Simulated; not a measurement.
# C4Cd2N4, B3LYP: a self-consistent calculation at fixed positions

Program: an electronic-structure code (development build), plane waves with its own PAW datasets. The cell is a known structure type with other elements put in, then strained and with its atoms displaced. It was generated, and needn't be a real material.

## Input

Lengths are in Å, energies in eV and positions fractional. Keys for the starting density, mixing and convergence are left out.

```yaml
crystal:
  lattice:
    - [6.569098, 0.021188, -0.026218]
    - [0.021188, 6.519497, -0.027968]
    - [-0.026218, -0.027968, 6.516059]
  atoms:
    - { symbol: C, position: [0.179713, 0.196698, 0.185057] }
    - { symbol: C, position: [0.187549, 0.822761, 0.811529] }
    - { symbol: C, position: [0.800793, 0.806242, 0.189679] }
    - { symbol: C, position: [0.817814, 0.190282, 0.811766] }
    - { symbol: Cd, position: [0.99792, 0.007942, 0.992916] }
    - { symbol: Cd, position: [0.494702, 0.493541, 0.515836] }
    - { symbol: "N", position: [0.303555, 0.292899, 0.307716] }
    - { symbol: "N", position: [0.288009, 0.697158, 0.701168] }
    - { symbol: "N", position: [0.711968, 0.688831, 0.297946] }
    - { symbol: "N", position: [0.68356, 0.303142, 0.700917] }
kpoints:
  mp_grid: { grid: [2, 2, 2], shift: [0, 0, 0] }
magnetization:
  spin_polarized: false
scf:
  occupations: { method: fermi_dirac }
hamiltonian:
  pseudopotentials: { kind: paw }
  xc: b3lyp
basis:
  ecutwfc: 420
```

## Result

The hybrid ran on the mesh above. Its free energy and density were then corrected to a 3×3×3 mesh, by adding the change that a BLYP run showed between the two meshes.

- Free energy: -19081.3654 eV per cell, -1908.1365 eV per atom (its zero depends on the PAW datasets)
- Valence electrons: 76
- k-points at the start of the run: 8
- Spin: not polarised

Electrons near each atom are the smooth valence density's integral over a sphere (radii in Å: C 1.06, Cd 1.40, N 1.02). The spheres may overlap, only waves up to 11 Å⁻¹ are summed, and the values aren't ionic charges.

| Atom | Electrons |
|---|---|
| C 1 | 4.08 |
| C 2 | 4.18 |
| C 3 | 4.38 |
| C 4 | 3.93 |
| Cd 5 | 19.14 |
| Cd 6 | 18.62 |
| N 7 | 5.01 |
| N 8 | 5.07 |
| N 9 | 5.20 |
| N 10 | 4.93 |

Long-wave Fourier components of the smooth valence density, as the integral over the cell of the density times exp(-iG·r), in electrons:

| h k l | d, Å | Re | Im |
|---|---|---|---|
| 1 0 0 | 6.569 | -0.10 | -0.36 |
| 0 1 0 | 6.519 | -0.71 | -1.89 |
| 0 0 1 | 6.516 | -0.31 | 2.59 |
| 1 0 -1 | 4.644 | 35.5 | 2.06 |
| 1 1 0 | 4.642 | 35.9 | 0.72 |
| 0 1 -1 | 4.628 | 36.1 | 0.60 |
| 1 -1 0 | 4.612 | 36.6 | -0.29 |
| 1 0 1 | 4.608 | 36.9 | -0.07 |
| 0 1 1 | 4.589 | 36.3 | -0.56 |
| 1 1 -1 | 3.802 | 1.18 | -26.9 |
| 1 -1 1 | 3.765 | 0.40 | -17.9 |
| 1 -1 -1 | 3.764 | 0.07 | 21.1 |
| 1 1 1 | 3.760 | -0.24 | 22.2 |
| 2 0 0 | 3.284 | 10.1 | 0.57 |

This state isn't known to be the ground state.
